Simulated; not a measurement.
# Tl2Sn2Ir6, BLYP: a self-consistent calculation at fixed positions

Program: an electronic-structure code (development build), plane waves with its own PAW datasets. The cell is a known structure type with other elements put in, then strained and with its atoms displaced. It was generated, and needn't be a real material.

## Input

Lengths are in Å, energies in eV and positions fractional. Keys for the starting density, mixing and convergence are left out.

```yaml
crystal:
  lattice:
    - [-0.00193, -3.613786, 5.279869]
    - [2.995442, -2.048002, -5.287085]
    - [3.872233, 2.046906, 5.283828]
  atoms:
    - { symbol: Tl, position: [0.64059, 0.359314, 0.076579] }
    - { symbol: Tl, position: [0.403673, 0.64445, 0.881764] }
    - { symbol: Sn, position: [0.839257, 0.137239, 0.475438] }
    - { symbol: Sn, position: [0.177445, 0.872397, 0.546056] }
    - { symbol: Ir, position: [0.037389, 0.547601, 0.747641] }
    - { symbol: Ir, position: [0.458119, 0.195054, 0.702266] }
    - { symbol: Ir, position: [0.809304, 0.944345, 0.744851] }
    - { symbol: Ir, position: [0.961211, 0.417739, 0.256647] }
    - { symbol: Ir, position: [0.583278, 0.807431, 0.258871] }
    - { symbol: Ir, position: [0.285559, 0.059419, 0.228668] }
kpoints:
  mp_grid: { grid: [4, 4, 3], shift: [0.0, 0.0, 0.0] }
magnetization:
  spin_polarized: false
scf:
  occupations: { method: fermi_dirac }
  lower_state_search: "off"
hamiltonian:
  pseudopotentials: { kind: paw }
  xc: blyp
basis:
  ecutwfc: 420
```

## Result

- Free energy: -106773.5977 eV per cell, -10677.3598 eV per atom (its zero depends on the PAW datasets)
- Energy extrapolated to zero smearing: -106773.4398 eV per cell
- Valence electrons: 156
- k-points at the start of the run: 26
- Spin: not polarised

Electrons near each atom are the smooth valence density's integral over a sphere (radii in Å: Tl 1.40, Sn 1.40, Ir 1.40). The spheres may overlap, only waves up to 11 Å⁻¹ are summed, and the values aren't ionic charges.

| Atom | Electrons |
|---|---|
| Tl 1 | 11.83 |
| Tl 2 | 11.67 |
| Sn 3 | 13.25 |
| Sn 4 | 13.42 |
| Ir 5 | 15.96 |
| Ir 6 | 16.42 |
| Ir 7 | 16.24 |
| Ir 8 | 15.81 |
| Ir 9 | 16.10 |
| Ir 10 | 16.05 |

Long-wave Fourier components of the smooth valence density, as its integral over the cell times exp(-iG·r), in electrons:

| h k l | d, Å | Re | Im |
|---|---|---|---|
| 0 0 1 | 5.782 | -10.1 | 3.35 |
| 0 1 0 | 5.290 | 13.0 | -3.55 |
| 1 -1 1 | 5.284 | 7.46 | 3.28 |
| 1 0 0 | 5.277 | -0.35 | 4.43 |
| 0 1 -1 | 4.675 | -16.1 | 3.58 |
| 1 -1 0 | 4.674 | -22.6 | -0.27 |
| 1 0 1 | 4.670 | -16.0 | 6.30 |
| 0 1 1 | 3.419 | -25.5 | 0.62 |
| 1 -1 2 | 3.416 | -25.7 | -2.64 |
| 1 0 -1 | 3.414 | -16.6 | -3.40 |
| 1 -2 1 | 3.206 | 9.07 | 4.73 |
| 1 1 0 | 3.202 | -5.80 | -1.63 |
| 2 -1 1 | 3.199 | 3.45 | 3.35 |
| 1 -1 -1 | 2.942 | 3.71 | -3.36 |

This state isn't known to be the ground state.
